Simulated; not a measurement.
# CoO2H2, ωPBEh: a self-consistent calculation at fixed positions

Program: an electronic-structure code (development build), plane waves with its own PAW datasets. The cell is a known structure type with other elements put in, at an estimated volume. It was generated, and needn't be a real material.

## Input

Lengths are in Å, energies in eV and positions fractional. Keys for the starting density, mixing and convergence are left out.

```yaml
crystal:
  lattice:
    - [3.165611, 0.0, 0.0]
    - [-1.582806, 2.741502, 0.0]
    - [0.0, 0.0, 4.663172]
  atoms:
    - { symbol: Co, position: [0.0, 0.0, 0.0], spin: 3.0 }
    - { symbol: O, position: [0.3333, 0.6667, 0.2153] }
    - { symbol: O, position: [0.6667, 0.3333, 0.7847] }
    - { symbol: H, position: [0.3333, 0.6667, 0.4537] }
    - { symbol: H, position: [0.6667, 0.3333, 0.5463] }
kpoints:
  mp_grid: { grid: [7, 7, 4], shift: [0, 0, 0] }
magnetization:
  spin_polarized: true
scf:
  occupations: { method: fermi_dirac, width: 0.0486 }
hamiltonian:
  pseudopotentials: { kind: paw }
  xc: wpbeh
basis:
  ecutwfc: 420
```

## Result

- Free energy: -6291.8204 eV per cell, -1258.3641 eV per atom (its zero depends on the PAW datasets)
- Energy extrapolated to zero smearing: -6291.8204 eV per cell
- Valence electrons: 31
- k-points at the start of the run: 60
- Spin: collinear
- Total spin moment of the cell: about 3.0 μB

Electrons near each atom are the smooth valence density's integral over a sphere (radii in Å: Co 1.39, O 0.95, H 0.66). The spheres may overlap, only waves up to 11 Å⁻¹ are summed, and the values aren't ionic charges. The spin moments are the program's own, from other spheres that don't overlap.

| Atom | Electrons | Spin moment, μB |
|---|---|---|
| Co 1 | 16.52 | 2.63 |
| O 2 | 5.79 | 0.06 |
| O 3 | 5.79 | 0.06 |
| H 4 | 0.75 | 0.00 |
| H 5 | 0.75 | 0.00 |

Long-wave Fourier components of the smooth valence density, as its integral over the cell times exp(-iG·r), in electrons:

| h k l | d, Å | Re | Im |
|---|---|---|---|
| 0 0 1 | 4.663 | 15.6 | 0.00 |
| 1 0 0 | 2.741 | 7.23 | 0.00 |
| 0 1 0 | 2.741 | 7.23 | 0.00 |
| 1 -1 0 | 2.741 | 7.27 | 0.00 |
| 1 0 1 | 2.363 | 3.97 | 0.00 |
| 1 0 -1 | 2.363 | 16.9 | 0.00 |
| 0 1 1 | 2.363 | 16.9 | 0.00 |
| 0 1 -1 | 2.363 | 3.97 | 0.00 |
| 1 -1 1 | 2.363 | 16.9 | 0.00 |
| 1 -1 -1 | 2.363 | 4.04 | 0.00 |
| 0 0 2 | 2.332 | 4.62 | 0.00 |
| 1 0 2 | 1.776 | 9.11 | 0.00 |
| 1 0 -2 | 1.776 | 12.3 | 0.00 |
| 0 1 2 | 1.776 | 12.3 | 0.00 |

This state isn't known to be the ground state. A hybrid can settle in a wrong state on a partly filled d or f shell, so these values are doubtful.
